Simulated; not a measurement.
# Cr2Na4F8, a composed functional: a self-consistent calculation at fixed positions

Program: an electronic-structure code (development build), plane waves with its own PAW datasets. The cell is strained, with displaced atoms. It was generated, and needn't be a real material.

## Input

Lengths are in Å, energies in eV and positions fractional. Keys for the starting density, mixing and convergence are left out.

```yaml
crystal:
  lattice:
    - [3.326595, 0.075343, 0.022194]
    - [0.214891, 9.160071, -0.214526]
    - [-0.242363, -0.13345, 5.780348]
  atoms:
    - { symbol: Cr, position: [0.909915, 0.024474, 0.996676] }
    - { symbol: Cr, position: [0.000359, 0.502204, 0.467656] }
    - { symbol: Na, position: [0.48319, 0.175487, 0.432002] }
    - { symbol: Na, position: [0.531117, 0.689548, 0.088049] }
    - { symbol: Na, position: [0.457335, 0.804571, 0.585203] }
    - { symbol: Na, position: [0.474791, 0.325429, 0.87964] }
    - { symbol: F, position: [0.563715, 0.466489, 0.283031] }
    - { symbol: F, position: [0.485088, 0.960445, 0.22178] }
    - { symbol: F, position: [0.450594, 0.545086, 0.726743] }
    - { symbol: F, position: [0.507707, 0.06254, 0.715407] }
    - { symbol: F, position: [0.969466, 0.18902, 0.113554] }
    - { symbol: F, position: [0.970726, 0.69076, 0.348991] }
    - { symbol: F, position: [0.967841, 0.79631, 0.868483] }
    - { symbol: F, position: [0.978128, 0.306567, 0.576405] }
kpoints:
  mp_grid: { grid: [5, 2, 3], shift: [0.5, 0.5, 0.5] }
magnetization:
  spin_polarized: false
scf:
  occupations: { method: fermi_dirac, width: 0.0113 }
  lower_state_search: "off"
hamiltonian:
  pseudopotentials: { kind: paw }
  xc:
    exchange: { pbe: { weight: 1.0, kappa: 1.197, mu: 0.2021 } }
    correlation: { pbe: { weight: 1.0, beta: 0.0656 } }
basis:
  ecutwfc: 420
```

## Result

- Free energy: -19163.1244 eV per cell, -1368.7946 eV per atom (its zero depends on the PAW datasets)
- Energy extrapolated to zero smearing: -19163.1133 eV per cell
- Valence electrons: 120
- k-points at the start of the run: 15
- Spin: not polarised

Electrons near each atom are the smooth valence density's integral over a sphere (radii in Å: Cr 1.40, Na 1.40, F 0.96). The spheres may overlap, only waves up to 11 Å⁻¹ are summed, and the values aren't ionic charges.

| Atom | Electrons |
|---|---|
| Cr 1 | 14.17 |
| Cr 2 | 14.05 |
| Na 3 | 8.67 |
| Na 4 | 8.48 |
| Na 5 | 8.33 |
| Na 6 | 8.31 |
| F 7 | 6.77 |
| F 8 | 6.70 |
| F 9 | 6.71 |
| F 10 | 6.72 |
| F 11 | 6.87 |
| F 12 | 6.78 |
| F 13 | 6.72 |
| F 14 | 6.77 |

Long-wave Fourier components of the smooth valence density, as its integral over the cell times exp(-iG·r), in electrons:

| h k l | d, Å | Re | Im |
|---|---|---|---|
| 0 1 0 | 9.146 | -1.14 | -1.28 |
| 0 0 1 | 5.777 | -4.15 | -1.83 |
| 0 1 -1 | 4.989 | 19.1 | -0.25 |
| 0 1 1 | 4.786 | 23.0 | 3.60 |
| 0 2 0 | 4.573 | 3.75 | -7.53 |
| 0 2 -1 | 3.668 | 7.94 | 1.77 |
| 0 2 1 | 3.508 | -9.76 | -5.88 |
| 1 0 0 | 3.322 | -8.46 | 7.37 |
| 1 1 0 | 3.168 | -1.67 | 2.64 |
| 1 -1 0 | 3.079 | -2.67 | 4.48 |
| 0 3 0 | 3.049 | -2.02 | -9.57 |
| 1 0 -1 | 2.923 | -3.52 | 12.4 |
| 0 0 2 | 2.889 | 9.81 | 1.06 |
| 1 0 1 | 2.839 | 6.73 | 2.39 |

This state isn't known to be the ground state.
